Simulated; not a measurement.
# Ga4Mn12N4, a composed functional: a self-consistent calculation at fixed positions

Program: an electronic-structure code (development build), plane waves with its own PAW datasets. The cell is strained, with displaced atoms. It was generated, and needn't be a real material.

## Input

Lengths are in Å, energies in eV and positions fractional. Keys for the starting density, mixing and convergence are left out.

```yaml
crystal:
  lattice:
    - [3.876592, 0.094939, -4.097533]
    - [0.074045, 7.771269, -0.115833]
    - [3.86715, -0.020894, 4.088091]
  atoms:
    - { symbol: Ga, position: [0.004013, 0.997564, 0.986664] }
    - { symbol: Ga, position: [0.99353, 0.498275, 0.993442] }
    - { symbol: Ga, position: [0.484633, 0.991225, 0.499069] }
    - { symbol: Ga, position: [0.512583, 0.497863, 0.503917] }
    - { symbol: Mn, position: [0.257623, 0.241971, 0.746966], spin: 4.5 }
    - { symbol: Mn, position: [0.252369, 0.761701, 0.765832], spin: -4.5 }
    - { symbol: Mn, position: [0.753987, 0.255998, 0.252315], spin: 4.5 }
    - { symbol: Mn, position: [0.764099, 0.75895, 0.249545], spin: -4.5 }
    - { symbol: Mn, position: [0.000126, 0.00884, 0.506857], spin: -4.5 }
    - { symbol: Mn, position: [0.999784, 0.50667, 0.479001], spin: 4.5 }
    - { symbol: Mn, position: [0.499848, 0.004226, 0.009921], spin: -4.5 }
    - { symbol: Mn, position: [0.494022, 0.50022, 0.001078], spin: 4.5 }
    - { symbol: Mn, position: [0.253836, 0.257131, 0.249653], spin: 4.5 }
    - { symbol: Mn, position: [0.264157, 0.753803, 0.243125], spin: -4.5 }
    - { symbol: Mn, position: [0.760432, 0.257287, 0.74481], spin: 4.5 }
    - { symbol: Mn, position: [0.755344, 0.746888, 0.764391], spin: -4.5 }
    - { symbol: "N", position: [0.008732, 0.257366, 0.491251] }
    - { symbol: "N", position: [0.0018, 0.74244, 0.49349] }
    - { symbol: "N", position: [0.495796, 0.241008, 0.990259] }
    - { symbol: "N", position: [0.519825, 0.746538, 0.996738] }
kpoints:
  mp_grid: { grid: [3, 3, 3], shift: [0.5, 0.0, 0.5] }
magnetization:
  spin_polarized: true
scf:
  occupations: { method: fermi_dirac, width: 0.0178 }
hamiltonian:
  pseudopotentials: { kind: paw }
  xc: { exchange: { rpw86: 0.38, slater: 0.62 }, correlation: lda }
basis:
  ecutwfc: 420
```

## Result

- Free energy: -63160.5269 eV per cell, -3158.0263 eV per atom (its zero depends on the PAW datasets)
- Energy extrapolated to zero smearing: -63160.5190 eV per cell
- Valence electrons: 252
- k-points at the start of the run: 14
- Spin: collinear

Electrons near each atom are the smooth valence density's integral over a sphere (radii in Å: Ga 1.40, Mn 1.40, N 1.02). The spheres may overlap, only waves up to 11 Å⁻¹ are summed, and the values aren't ionic charges. The spin moments are the program's own, from other spheres that don't overlap.

| Atom | Electrons | Spin moment, μB |
|---|---|---|
| Ga 1 | 12.15 | -0.03 |
| Ga 2 | 12.13 | -0.04 |
| Ga 3 | 12.12 | -0.03 |
| Ga 4 | 12.11 | -0.04 |
| Mn 5 | 15.02 | -2.14 |
| Mn 6 | 14.90 | 1.01 |
| Mn 7 | 14.86 | -2.27 |
| Mn 8 | 15.11 | 0.94 |
| Mn 9 | 14.81 | 1.98 |
| Mn 10 | 15.11 | 1.82 |
| Mn 11 | 15.04 | 1.78 |
| Mn 12 | 14.85 | 1.91 |
| Mn 13 | 14.75 | 1.86 |
| Mn 14 | 14.61 | -2.52 |
| Mn 15 | 14.66 | 2.11 |
| Mn 16 | 14.76 | -2.30 |
| N 17 | 5.17 | -0.02 |
| N 18 | 5.12 | -0.01 |
| N 19 | 5.16 | -0.02 |
| N 20 | 5.18 | -0.01 |

Long-wave Fourier components of the smooth valence density, as the integral over the cell of the density times exp(-iG·r), in electrons:

| h k l | d, Å | Re | Im |
|---|---|---|---|
| 0 1 0 | 7.768 | 0.49 | 0.02 |
| 1 0 0 | 5.630 | 0.62 | -0.41 |
| 0 0 1 | 5.619 | 2.36 | -0.63 |
| 1 1 0 | 4.633 | -1.32 | -4.34 |
| 0 1 -1 | 4.566 | 0.21 | 0.81 |
| 0 1 1 | 4.539 | 0.78 | 5.71 |
| 1 -1 0 | 4.487 | 0.19 | -3.86 |
| 1 0 -1 | 4.091 | -22.6 | -1.07 |
| 0 2 0 | 3.884 | -21.7 | 3.39 |
| 1 0 1 | 3.871 | -21.9 | 0.12 |
| 1 1 -1 | 3.664 | -2.73 | -1.00 |
| 1 -1 -1 | 3.578 | -2.48 | -2.71 |
| 1 1 1 | 3.491 | 2.42 | 5.68 |
| 1 -1 1 | 3.439 | 3.13 | 3.61 |

A later search on this cell and these settings reached a state 6.1 meV per atom lower, so the state above isn't the ground state.
